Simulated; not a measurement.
# Er2B4Co6, PBE: a self-consistent calculation at fixed positions

Program: an electronic-structure code (development build), plane waves with its own PAW datasets. The cell matches entry 1511011 of the Crystallography Open Database, at 0.981 times its volume per atom.

## Input

Lengths are in Å, energies in eV and positions fractional. Keys for the starting density, mixing and convergence are left out.

```yaml
crystal:
  lattice:
    - [4.97384364, 0.0, 3.00457514]
    - [-2.48692182, 4.30747179, 0.0]
    - [4.97384364, 0.0, -3.00457514]
  atoms:
    - { symbol: Er, position: [0.0, 0.0, 0.0], spin: 3.0 }
    - { symbol: Er, position: [0.5, 0.0, 0.5], spin: 3.0 }
    - { symbol: B, position: [0.16665, 0.6667, 0.16665], spin: 0.0 }
    - { symbol: B, position: [0.66665, 0.6667, 0.66665], spin: 0.0 }
    - { symbol: B, position: [0.3333, 0.3333, 0.3333], spin: 0.0 }
    - { symbol: B, position: [0.8333, 0.3333, 0.8333], spin: 0.0 }
    - { symbol: Co, position: [0.0, 0.0, 0.5], spin: 3.0 }
    - { symbol: Co, position: [0.5, 0.0, 0.0], spin: 3.0 }
    - { symbol: Co, position: [0.0, 0.5, 0.5], spin: 3.0 }
    - { symbol: Co, position: [0.5, 0.5, 0.0], spin: 3.0 }
    - { symbol: Co, position: [0.25, 0.5, 0.75], spin: 3.0 }
    - { symbol: Co, position: [0.75, 0.5, 0.25], spin: 3.0 }
kpoints:
  mp_grid: { grid: [4, 4, 4], shift: [0.0, 0.0, 0.0] }
magnetization:
  spin_polarized: true
scf:
  occupations: { method: fermi_dirac }
hamiltonian:
  pseudopotentials: { kind: paw }
  xc: pbe
basis:
  ecutwfc: 420
```

## Result

- Free energy: -55560.5876 eV per cell, -4630.0490 eV per atom (its zero depends on the PAW datasets)
- Energy extrapolated to zero smearing: -55560.4213 eV per cell
- Valence electrons: 158
- k-points at the start of the run: 36 (the crystal's symmetry wasn't imposed)
- Spin: collinear
- Total spin moment of the cell: about 5.8 μB

Electrons near each atom are the smooth valence density's integral over a sphere (radii in Å: Er 1.40, B 1.15, Co 1.39). The spheres may overlap, only waves up to 11 Å⁻¹ are summed, and the values aren't ionic charges. The spin moments are the program's own, from other spheres that don't overlap.

| Atom | Electrons | Spin moment, μB |
|---|---|---|
| Er 1 | 20.05 | 2.71 |
| Er 2 | 20.06 | 2.71 |
| B 3 | 3.06 | -0.01 |
| B 4 | 3.06 | -0.01 |
| B 5 | 3.06 | -0.01 |
| B 6 | 3.06 | -0.01 |
| Co 7 | 17.44 | 0.08 |
| Co 8 | 17.44 | 0.07 |
| Co 9 | 17.44 | 0.08 |
| Co 10 | 17.44 | 0.09 |
| Co 11 | 17.44 | 0.08 |
| Co 12 | 17.44 | 0.08 |

Long-wave Fourier components of the smooth valence density, as its integral over the cell times exp(-iG·r), in electrons:

| h k l | d, Å | Re | Im |
|---|---|---|---|
| 1 -1 1 | 4.308 | 1.77 | 0.00 |
| 1 0 1 | 4.308 | 1.77 | 0.00 |
| 0 1 0 | 4.308 | 1.77 | 0.00 |
| 1 0 -1 | 3.005 | -41.3 | 0.00 |
| 2 -1 2 | 2.487 | 6.14 | 0.00 |
| 1 1 1 | 2.487 | 6.14 | 0.00 |
| 1 -2 1 | 2.487 | 6.14 | 0.00 |
| 0 0 2 | 2.464 | 45.5 | 0.00 |
| 0 1 -2 | 2.464 | 45.5 | 0.00 |
| 2 0 0 | 2.464 | 45.5 | 0.00 |
| 2 -1 0 | 2.464 | 45.5 | 0.00 |
| 1 1 -1 | 2.464 | 45.5 | 0.00 |
| 1 -1 -1 | 2.464 | 45.5 | 0.00 |
| 2 -2 2 | 2.154 | 81.4 | 0.00 |

This state isn't known to be the ground state. An open f shell has many self-consistent states, and a run often ends in a higher one.
